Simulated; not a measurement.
# Te6Pr2, PBE: a self-consistent calculation at fixed positions

Program: an electronic-structure code (development build), plane waves with its own PAW datasets. The cell is a known structure type with other elements put in, at an estimated volume. It was generated, and needn't be a real material.

## Input

Lengths are in Å, energies in eV and positions fractional. Keys for the starting density, mixing and convergence are left out.

```yaml
crystal:
  lattice:
    - [4.31265108, 0.0, 0.0]
    - [2.15632554, -12.80669446, 0.0]
    - [0.0, 0.0, -4.32418893]
  atoms:
    - { symbol: Te, position: [0.99311, 0.86058, 0.25] }
    - { symbol: Te, position: [0.85369, 0.13942, 0.75] }
    - { symbol: Pr, position: [0.08891, 0.66218, 0.75], spin: 2.0 }
    - { symbol: Pr, position: [0.75109, 0.33782, 0.25], spin: 2.0 }
    - { symbol: Te, position: [0.35218, 0.14004, 0.25] }
    - { symbol: Te, position: [0.49222, 0.85996, 0.75] }
    - { symbol: Te, position: [0.21373, 0.40834, 0.75] }
    - { symbol: Te, position: [0.62207, 0.59166, 0.25] }
kpoints:
  mp_grid: { grid: [4, 2, 4], shift: [0.5, 0.0, 0.5] }
magnetization:
  spin_polarized: true
scf:
  occupations: { method: fermi_dirac }
hamiltonian:
  pseudopotentials: { kind: paw }
  xc: pbe
basis:
  ecutwfc: 420
```

## Result

- Free energy: -55756.8745 eV per cell, -6969.6093 eV per atom (its zero depends on the PAW datasets)
- Energy extrapolated to zero smearing: -55756.6796 eV per cell
- Valence electrons: 122
- k-points at the start of the run: 16 (the crystal's symmetry wasn't imposed)
- Spin: collinear
- Total spin moment of the cell: about 4.0 μB

Electrons near each atom are the smooth valence density's integral over a sphere (radii in Å: Te 1.40, Pr 1.40). The spheres may overlap, only waves up to 11 Å⁻¹ are summed, and the values aren't ionic charges. The spin moments are the program's own, from other spheres that don't overlap.

| Atom | Electrons | Spin moment, μB |
|---|---|---|
| Te 1 | 14.06 | -0.01 |
| Te 2 | 14.06 | -0.01 |
| Pr 3 | 10.42 | 2.03 |
| Pr 4 | 10.42 | 2.03 |
| Te 5 | 14.06 | -0.01 |
| Te 6 | 14.06 | -0.01 |
| Te 7 | 14.23 | -0.07 |
| Te 8 | 14.23 | -0.07 |

Long-wave Fourier components of the smooth valence density, as its integral over the cell times exp(-iG·r), in electrons:

| h k l | d, Å | Re | Im |
|---|---|---|---|
| 0 1 0 | 12.807 | 0.62 | 0.00 |
| 0 2 0 | 6.403 | -8.25 | 0.00 |
| 0 3 0 | 4.269 | -21.4 | 0.00 |
| 1 0 0 | 4.253 | 1.14 | 0.34 |
| 1 1 0 | 4.253 | 1.14 | 0.34 |
| 0 1 1 | 4.097 | -0.71 | 0.00 |
| 0 1 -1 | 4.097 | 0.71 | 0.00 |
| 1 2 0 | 3.849 | 2.07 | 1.35 |
| 1 -1 0 | 3.849 | 2.07 | 1.35 |
| 0 2 1 | 3.584 | -7.38 | 0.00 |
| 0 2 -1 | 3.584 | 7.38 | 0.00 |
| 1 3 0 | 3.299 | -11.3 | -6.43 |
| 1 -2 0 | 3.299 | -11.3 | -6.43 |
| 0 4 0 | 3.202 | -56.9 | 0.00 |

This state isn't known to be the ground state. An open f shell has many self-consistent states, and a run often ends in a higher one.
